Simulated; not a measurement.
# Ga2LuRu2, PBE: a self-consistent calculation at fixed positions

Program: an electronic-structure code (development build), plane waves with its own PAW datasets. The cell is a known structure type with other elements put in, then strained and with its atoms displaced. It was generated, and needn't be a real material.

## Input

Lengths are in Å, energies in eV and positions fractional. Keys for the starting density, mixing and convergence are left out.

```yaml
crystal:
  lattice:
    - [-0.000338, 4.207258, -0.003596]
    - [4.232721, -0.000338, -0.021268]
    - [2.141999, 2.107823, -5.064625]
  atoms:
    - { symbol: Ga, position: [0.303007, 0.396856, 0.293715] }
    - { symbol: Ga, position: [0.647983, 0.638852, 0.726682] }
    - { symbol: Lu, position: [0.024722, 0.007745, 0.990213] }
    - { symbol: Ru, position: [0.783122, 0.262261, 0.500331] }
    - { symbol: Ru, position: [0.272799, 0.78326, 0.477433] }
kpoints:
  mp_grid: { grid: [5, 5, 4], shift: [0.5, 0.0, 0.5] }
magnetization:
  spin_polarized: false
scf:
  occupations: { method: fermi_dirac }
  lower_state_search: "off"
hamiltonian:
  pseudopotentials: { kind: paw }
  xc: pbe
basis:
  ecutwfc: 420
```

## Result

- Free energy: -34055.7591 eV per cell, -6811.1518 eV per atom (its zero depends on the PAW datasets)
- Energy extrapolated to zero smearing: -34055.6944 eV per cell
- Valence electrons: 83
- k-points at the start of the run: 50
- Spin: not polarised

Electrons near each atom are the smooth valence density's integral over a sphere (radii in Å: Ga 1.40, Lu 1.40, Ru 1.40). The spheres may overlap, only waves up to 11 Å⁻¹ are summed, and the values aren't ionic charges.

| Atom | Electrons |
|---|---|
| Ga 1 | 13.21 |
| Ga 2 | 12.55 |
| Lu 3 | 22.69 |
| Ru 4 | 15.55 |
| Ru 5 | 15.37 |

Long-wave Fourier components of the smooth valence density, as its integral over the cell times exp(-iG·r), in electrons:

| h k l | d, Å | Re | Im |
|---|---|---|---|
| 0 0 1 | 5.052 | -9.94 | -0.25 |
| 0 1 1 | 3.918 | 9.10 | 2.14 |
| 0 1 0 | 3.890 | 6.17 | 0.50 |
| 1 0 1 | 3.886 | 1.20 | -2.99 |
| 1 0 0 | 3.882 | 10.5 | -4.62 |
| 1 -1 0 | 2.984 | 14.4 | 3.38 |
| 1 1 1 | 2.984 | 16.3 | 1.96 |
| 0 1 2 | 2.648 | 29.9 | -2.63 |
| 1 0 2 | 2.631 | 32.0 | -0.26 |
| 1 0 -1 | 2.627 | 31.8 | -0.04 |
| 0 1 -1 | 2.623 | 27.2 | -1.90 |
| 1 1 2 | 2.579 | 29.2 | -3.99 |
| 1 -1 -1 | 2.576 | 23.7 | -7.07 |
| 1 -1 1 | 2.563 | 33.4 | 0.24 |

This state isn't known to be the ground state.
